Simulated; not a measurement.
# P20La4As, r2SCAN: a self-consistent calculation at fixed positions

Program: an electronic-structure code (development build), plane waves with its own PAW datasets. The cell is a crystal's, with a point defect. It was generated, and needn't be a real material.

## Input

Lengths are in Å, energies in eV and positions fractional. Keys for the starting density, mixing and convergence are left out.

```yaml
crystal:
  lattice:
    - [6.750315, 0.096924, -5.585602]
    - [0.112644, 9.775601, -0.041143]
    - [3.440392, 0.01685, 5.371249]
  atoms:
    - { symbol: P, position: [0.336419, 0.247183, 0.877893] }
    - { symbol: P, position: [0.82919, 0.257414, 0.384775] }
    - { symbol: P, position: [0.190908, 0.769336, 0.610355] }
    - { symbol: P, position: [0.688107, 0.744876, 0.12574] }
    - { symbol: La, position: [0.168291, 0.258124, 0.28772] }
    - { symbol: La, position: [0.661093, 0.228068, 0.779788] }
    - { symbol: La, position: [0.336852, 0.754459, 0.197265] }
    - { symbol: La, position: [0.834836, 0.74337, 0.712091] }
    - { symbol: P, position: [0.450007, 0.049018, 0.337051] }
    - { symbol: P, position: [0.956773, 0.046418, 0.844977] }
    - { symbol: P, position: [0.048247, 0.539484, 0.193985] }
    - { symbol: P, position: [0.558032, 0.542146, 0.657871] }
    - { symbol: P, position: [0.029393, 0.975754, 0.162023] }
    - { symbol: P, position: [0.547978, 0.961451, 0.637813] }
    - { symbol: P, position: [0.446512, 0.453146, 0.351947] }
    - { symbol: P, position: [0.94579, 0.460034, 0.858212] }
    - { symbol: P, position: [0.178283, 0.095831, 0.698907] }
    - { symbol: P, position: [0.663406, 0.099567, 0.187869] }
    - { symbol: P, position: [0.334524, 0.572835, 0.809294] }
    - { symbol: P, position: [0.824624, 0.595024, 0.290406] }
    - { symbol: P, position: [0.33606, 0.906807, 0.806962] }
    - { symbol: P, position: [0.831052, 0.903293, 0.276173] }
    - { symbol: P, position: [0.161671, 0.401203, 0.711431] }
    - { symbol: P, position: [0.675382, 0.425903, 0.191065] }
    - { symbol: As, position: [0.968598, 0.754951, 0.155767] }
kpoints:
  mp_grid: { grid: [2, 2, 3], shift: [0.0, 0.5, 0.0] }
magnetization:
  spin_polarized: false
scf:
  occupations: { method: fermi_dirac }
  lower_state_search: "off"
hamiltonian:
  pseudopotentials: { kind: paw }
  xc: r2scan
basis:
  ecutwfc: 500
```

## Result

- Free energy: -45114.8718 eV per cell, -1804.5949 eV per atom (its zero depends on the PAW datasets)
- Energy extrapolated to zero smearing: -45114.7889 eV per cell
- Valence electrons: 159
- k-points at the start of the run: 6
- Spin: not polarised

Electrons near each atom are the smooth valence density's integral over a sphere (radii in Å: P 1.39, La 1.40, As 1.40). The spheres may overlap, only waves up to 11 Å⁻¹ are summed, and the values aren't ionic charges.

| Atom | Electrons |
|---|---|
| P 1 | 4.60 |
| P 2 | 4.44 |
| P 3 | 4.54 |
| P 4 | 5.00 |
| La 5 | 8.15 |
| La 6 | 8.16 |
| La 7 | 8.15 |
| La 8 | 8.16 |
| P 9 | 4.65 |
| P 10 | 4.65 |
| P 11 | 4.85 |
| P 12 | 4.52 |
| P 13 | 5.05 |
| P 14 | 4.66 |
| P 15 | 4.49 |
| P 16 | 4.49 |
| P 17 | 4.61 |
| P 18 | 4.58 |
| P 19 | 4.48 |
| P 20 | 5.34 |
| P 21 | 4.72 |
| P 22 | 5.35 |
| P 23 | 4.63 |
| P 24 | 4.62 |
| As 25 | 15.14 |

Long-wave Fourier components of the smooth valence density, as its integral over the cell times exp(-iG·r), in electrons:

| h k l | d, Å | Re | Im |
|---|---|---|---|
| 0 1 0 | 9.774 | 0.84 | 13.1 |
| 1 0 0 | 8.695 | 13.0 | 3.52 |
| 1 1 0 | 6.573 | -4.84 | 13.1 |
| 1 -1 0 | 6.422 | 3.59 | -13.6 |
| 0 0 1 | 6.331 | 8.31 | -11.9 |
| 1 0 -1 | 5.442 | 7.22 | 13.9 |
| 0 1 1 | 5.334 | 12.2 | 8.98 |
| 0 1 -1 | 5.294 | -11.0 | 6.82 |
| 0 2 0 | 4.887 | -19.6 | -0.85 |
| 1 0 1 | 4.846 | 11.1 | -9.64 |
| 1 1 -1 | 4.770 | -3.16 | 4.72 |
| 1 -1 -1 | 4.739 | 4.44 | -3.12 |
| 1 1 1 | 4.375 | 5.79 | 9.20 |
| 2 0 0 | 4.348 | -1.02 | 6.69 |

This state isn't known to be the ground state.
